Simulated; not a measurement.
# Sn2Li2Ce2Ge, r2SCAN: a self-consistent calculation at fixed positions

Program: an electronic-structure code (development build), plane waves with its own PAW datasets. The cell is a crystal's, with a point defect. It was generated, and needn't be a real material.

## Input

Lengths are in Å, energies in eV and positions fractional. Keys for the starting density, mixing and convergence are left out.

```yaml
crystal:
  lattice:
    - [-7.522989, 3.577735, 3.635984]
    - [3.754625, 0.028103, 3.594143]
    - [3.724187, 3.44458, 0.058541]
  atoms:
    - { symbol: Sn, position: [0.998339, 0.995395, 0.005135] }
    - { symbol: Sn, position: [0.496598, 0.499426, 0.49516] }
    - { symbol: Li, position: [0.124087, 0.386713, 0.3713] }
    - { symbol: Li, position: [0.622719, 0.874352, 0.859964] }
    - { symbol: Ce, position: [0.248008, 0.74345, 0.740728] }
    - { symbol: Ce, position: [0.74833, 0.261877, 0.24502] }
    - { symbol: Ge, position: [0.918214, 0.583977, 0.634759] }
kpoints:
  mp_grid: { grid: [2, 4, 4], shift: [0.0, 0.5, 0.0] }
magnetization:
  spin_polarized: false
scf:
  occupations: { method: fermi_dirac, width: 0.0425 }
  lower_state_search: standard
hamiltonian:
  pseudopotentials: { kind: paw }
  xc: r2scan
basis:
  ecutwfc: 500
```

## Result

- Free energy: -29971.6123 eV per cell, -4281.6589 eV per atom (its zero depends on the PAW datasets)
- Energy extrapolated to zero smearing: -29971.5668 eV per cell
- Valence electrons: 72
- k-points at the start of the run: 16
- Spin: not polarised

Electrons near each atom are the smooth valence density's integral over a sphere (radii in Å: Sn 1.40, Li 1.40, Ce 1.40, Ge 1.40). The spheres may overlap, only waves up to 11 Å⁻¹ are summed, and the values aren't ionic charges.

| Atom | Electrons |
|---|---|
| Sn 1 | 12.24 |
| Sn 2 | 12.21 |
| Li 3 | 2.68 |
| Li 4 | 2.66 |
| Ce 5 | 9.27 |
| Ce 6 | 9.25 |
| Ge 7 | 12.97 |

Long-wave Fourier components of the smooth valence density, as its integral over the cell times exp(-iG·r), in electrons:

| h k l | d, Å | Re | Im |
|---|---|---|---|
| 1 0 0 | 8.432 | 11.5 | 6.34 |
| 1 -1 -1 | 4.468 | -2.41 | 11.1 |
| 0 1 0 | 4.302 | -11.0 | 6.20 |
| 2 0 0 | 4.216 | 12.8 | 5.67 |
| 0 1 1 | 4.182 | 8.99 | -6.86 |
| 0 0 1 | 4.174 | -7.91 | 7.97 |
| 1 -1 0 | 4.133 | 0.95 | -5.92 |
| 1 0 -1 | 4.087 | 4.75 | -5.98 |
| 2 -1 -1 | 3.750 | 19.6 | 7.72 |
| 1 1 0 | 3.589 | 15.8 | 0.81 |
| 1 0 1 | 3.469 | 15.5 | 4.10 |
| 2 0 -1 | 3.325 | 3.02 | -9.39 |
| 2 -1 0 | 3.312 | 0.25 | -10.6 |
| 1 1 1 | 3.289 | 5.93 | -8.40 |

This state isn't known to be the ground state.
